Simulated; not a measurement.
# IrMn3NP, r2SCAN: a self-consistent calculation at fixed positions

Program: an electronic-structure code (development build), plane waves with its own PAW datasets. The cell is a crystal's, with a point defect. It was generated, and needn't be a real material.

## Input

Lengths are in Å, energies in eV and positions fractional. Keys for the starting density, mixing and convergence are left out.

```yaml
crystal:
  lattice:
    - [4.21951, -0.050511, -0.060125]
    - [-0.050511, 4.254731, 0.056522]
    - [-0.060125, 0.056522, 4.224878]
  atoms:
    - { symbol: Ir, position: [0.020296, 0.0211, 0.010894] }
    - { symbol: Mn, position: [0.007164, 0.481958, 0.512652] }
    - { symbol: Mn, position: [0.48389, 0.003503, 0.518052] }
    - { symbol: Mn, position: [0.494893, 0.467634, 0.013823] }
    - { symbol: "N", position: [0.519862, 0.518578, 0.468661] }
    - { symbol: P, position: [0.951282, 0.457004, 0.059856] }
kpoints:
  mp_grid: { grid: [4, 4, 4], shift: [0.5, 0.5, 0.5] }
magnetization:
  spin_polarized: false
scf:
  occupations: { method: fermi_dirac }
  lower_state_search: "off"
hamiltonian:
  pseudopotentials: { kind: paw }
  xc: r2scan
basis:
  ecutwfc: 500
```

## Result

- Free energy: -24798.2653 eV per cell, -4133.0442 eV per atom (its zero depends on the PAW datasets)
- Energy extrapolated to zero smearing: -24798.0971 eV per cell
- Valence electrons: 72
- k-points at the start of the run: 32
- Spin: not polarised

Electrons near each atom are the smooth valence density's integral over a sphere (radii in Å: Ir 1.40, Mn 1.40, N 1.02, P 1.39). The spheres may overlap, only waves up to 11 Å⁻¹ are summed, and the values aren't ionic charges.

| Atom | Electrons |
|---|---|
| Ir 1 | 16.42 |
| Mn 2 | 15.15 |
| Mn 3 | 14.27 |
| Mn 4 | 15.26 |
| N 5 | 4.87 |
| P 6 | 7.49 |

Long-wave Fourier components of the smooth valence density, as its integral over the cell times exp(-iG·r), in electrons:

| h k l | d, Å | Re | Im |
|---|---|---|---|
| 0 1 0 | 4.253 | -6.16 | -6.25 |
| 0 0 1 | 4.223 | -0.54 | -1.52 |
| 1 0 0 | 4.217 | -0.60 | -2.39 |
| 0 1 1 | 3.036 | 1.08 | -1.02 |
| 1 -1 0 | 3.030 | 1.19 | -1.46 |
| 1 0 -1 | 3.027 | 3.90 | 0.20 |
| 1 1 0 | 2.960 | 0.69 | -3.57 |
| 0 1 -1 | 2.958 | 1.54 | -4.82 |
| 1 0 1 | 2.943 | 4.29 | -0.04 |
| 1 -1 -1 | 2.508 | 31.5 | 1.38 |
| 1 1 -1 | 2.426 | 30.7 | 4.61 |
| 1 1 1 | 2.422 | 30.2 | -1.73 |
| 1 -1 1 | 2.418 | 30.3 | -4.90 |
| 0 2 0 | 2.126 | 31.8 | 2.67 |

This state isn't known to be the ground state.
